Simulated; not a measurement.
# S4GeBiOs2, PBE: a self-consistent calculation at fixed positions

Program: an electronic-structure code (development build), plane waves with its own PAW datasets. The cell is a known structure type with other elements put in, at an estimated volume. It was generated, and needn't be a real material.

## Input

Lengths are in Å, energies in eV and positions fractional. Keys for the starting density, mixing and convergence are left out.

```yaml
crystal:
  lattice:
    - [0.0, 5.531269, 0.0]
    - [5.531269, 0.0, 0.0]
    - [2.765635, 2.765635, -5.313387]
  atoms:
    - { symbol: S, position: [0.4, 0.4, 0.7358] }
    - { symbol: S, position: [0.6, 0.1358, 0.2642] }
    - { symbol: S, position: [0.8642, 0.8642, 0.7358] }
    - { symbol: S, position: [0.1358, 0.6, 0.2642] }
    - { symbol: Ge, position: [0.5, 0.5, 0.0] }
    - { symbol: Bi, position: [0.0, 0.0, 0.0] }
    - { symbol: Os, position: [0.75, 0.25, 0.5], spin: 2, spin_axis: [0.81282, 0.23594, -0.53259] }
    - { symbol: Os, position: [0.25, 0.75, 0.5], spin: 2, spin_axis: [0.14669, -0.14786, -0.97807] }
kpoints:
  mp_grid: { grid: [4, 4, 4], shift: [0.0, 0.0, 0.0] }
magnetization:
  noncollinear: true
  spin_orbit: false
scf:
  occupations: { method: fermi_dirac }
hamiltonian:
  pseudopotentials: { kind: paw }
  xc: pbe
basis:
  ecutwfc: 420
```

## Result

- Free energy: -43064.9317 eV per cell, -5383.1165 eV per atom (its zero depends on the PAW datasets)
- Energy extrapolated to zero smearing: -43064.8525 eV per cell
- Valence electrons: 85
- k-points at the start of the run: 13
- Spin: spinor wavefunctions, with every site's spin moment under 0.01 μB

Electrons near each atom are the smooth valence density's integral over a sphere (radii in Å: S 1.32, Ge 1.40, Bi 1.40, Os 1.40). The spheres may overlap, only waves up to 11 Å⁻¹ are summed, and the values aren't ionic charges.

| Atom | Electrons |
|---|---|
| S 1 | 5.68 |
| S 2 | 5.68 |
| S 3 | 5.68 |
| S 4 | 5.68 |
| Ge 5 | 13.21 |
| Bi 6 | 12.93 |
| Os 7 | 14.98 |
| Os 8 | 14.98 |

Long-wave Fourier components of the smooth valence density, as its integral over the cell times exp(-iG·r), in electrons:

| h k l | d, Å | Re | Im |
|---|---|---|---|
| 0 0 1 | 5.313 | -4.17 | 0.00 |
| 0 1 0 | 4.906 | -1.78 | 0.00 |
| 0 1 1 | 4.906 | -1.78 | 0.00 |
| 1 0 0 | 4.906 | -1.78 | 0.00 |
| 1 0 1 | 4.906 | -1.78 | 0.00 |
| 1 -1 0 | 3.911 | -1.65 | 0.00 |
| 1 1 1 | 3.911 | -1.65 | 0.00 |
| 1 -1 1 | 3.150 | 37.1 | 11.0 |
| 1 -1 -1 | 3.150 | 37.1 | -11.0 |
| 1 1 2 | 3.150 | 37.1 | -11.0 |
| 1 1 0 | 3.150 | 37.1 | 11.0 |
| 0 1 2 | 2.983 | -0.83 | 0.00 |
| 0 1 -1 | 2.983 | -0.83 | 0.00 |
| 1 0 2 | 2.983 | -0.83 | 0.00 |

This state isn't known to be the ground state.
